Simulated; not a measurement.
# Ga4CaBaO8, PBE: a self-consistent calculation at fixed positions

Program: an electronic-structure code (development build), plane waves with its own PAW datasets. The cell is a slab in vacuum. It was generated, and needn't be a real material.

## Input

Lengths are in Å, energies in eV and positions fractional. Keys for the starting density, mixing and convergence are left out.

```yaml
crystal:
  lattice:
    - [5.141185, 0.0, 0.0]
    - [-0.076134, -9.353428, 0.0]
    - [0.0, 0.0, 16.621332]
  atoms:
    - { symbol: Ga, position: [0.55392, 0.083359, 0.199009] }
    - { symbol: Ga, position: [0.059017, 0.244766, 0.149304] }
    - { symbol: Ga, position: [0.044429, 0.582927, 0.158239] }
    - { symbol: Ga, position: [0.552658, 0.745514, 0.194846] }
    - { symbol: Ca, position: [0.558446, 0.404373, 0.038644] }
    - { symbol: Ba, position: [0.093357, 0.899356, 0.036516] }
    - { symbol: O, position: [0.159516, 0.065769, 0.195756] }
    - { symbol: O, position: [0.700274, 0.245169, 0.154577] }
    - { symbol: O, position: [0.65333, 0.595985, 0.148008] }
    - { symbol: O, position: [0.17404, 0.741328, 0.197205] }
    - { symbol: O, position: [0.158017, 0.244577, 0.040705] }
    - { symbol: O, position: [0.13621, 0.56568, 0.044188] }
    - { symbol: O, position: [0.675144, 0.916853, 0.151042] }
    - { symbol: O, position: [0.189249, 0.389019, 0.202042] }
kpoints:
  mp_grid: { grid: [4, 2, 1], shift: [0.0, 0.5, 0.0] }
magnetization:
  spin_polarized: false
scf:
  occupations: { method: fermi_dirac }
  lower_state_search: "off"
hamiltonian:
  pseudopotentials: { kind: paw }
  xc: pbe
basis:
  ecutwfc: 420
```

## Result

- Free energy: -27438.6378 eV per cell, -1959.9027 eV per atom (its zero depends on the PAW datasets)
- Energy extrapolated to zero smearing: -27438.6042 eV per cell
- Valence electrons: 120
- k-points at the start of the run: 4
- Spin: not polarised

Electrons near each atom are the smooth valence density's integral over a sphere (radii in Å: Ga 1.40, Ca 1.40, Ba 1.40, O 0.95). The spheres may overlap, only waves up to 11 Å⁻¹ are summed, and the values aren't ionic charges.

| Atom | Electrons |
|---|---|
| Ga 1 | 12.49 |
| Ga 2 | 13.51 |
| Ga 3 | 12.82 |
| Ga 4 | 13.07 |
| Ca 5 | 8.24 |
| Ba 6 | 7.26 |
| O 7 | 5.56 |
| O 8 | 5.68 |
| O 9 | 5.72 |
| O 10 | 5.69 |
| O 11 | 5.55 |
| O 12 | 5.51 |
| O 13 | 5.66 |
| O 14 | 5.64 |

Long-wave Fourier components of the smooth valence density, as the integral over the cell of the density times exp(-iG·r), in electrons:

| h k l | d, Å | Re | Im |
|---|---|---|---|
| 0 0 1 | 16.621 | 69.2 | -84.6 |
| 0 1 0 | 9.353 | -5.14 | -3.85 |
| 0 0 2 | 8.311 | -21.9 | -79.1 |
| 0 1 1 | 8.151 | -7.79 | -5.22 |
| 0 1 -1 | 8.151 | -7.38 | -4.74 |
| 0 1 2 | 6.213 | -12.6 | -0.65 |
| 0 1 -2 | 6.213 | -6.28 | -11.1 |
| 0 0 3 | 5.540 | -51.7 | -6.69 |
| 1 0 0 | 5.141 | 5.84 | -10.3 |
| 1 0 1 | 4.911 | 4.39 | -7.62 |
| 1 0 -1 | 4.911 | 11.7 | -7.20 |
| 0 1 3 | 4.767 | -10.5 | 7.95 |
| 0 1 -3 | 4.767 | 2.69 | -14.1 |
| 0 2 0 | 4.677 | -9.55 | -11.8 |

This state isn't known to be the ground state.
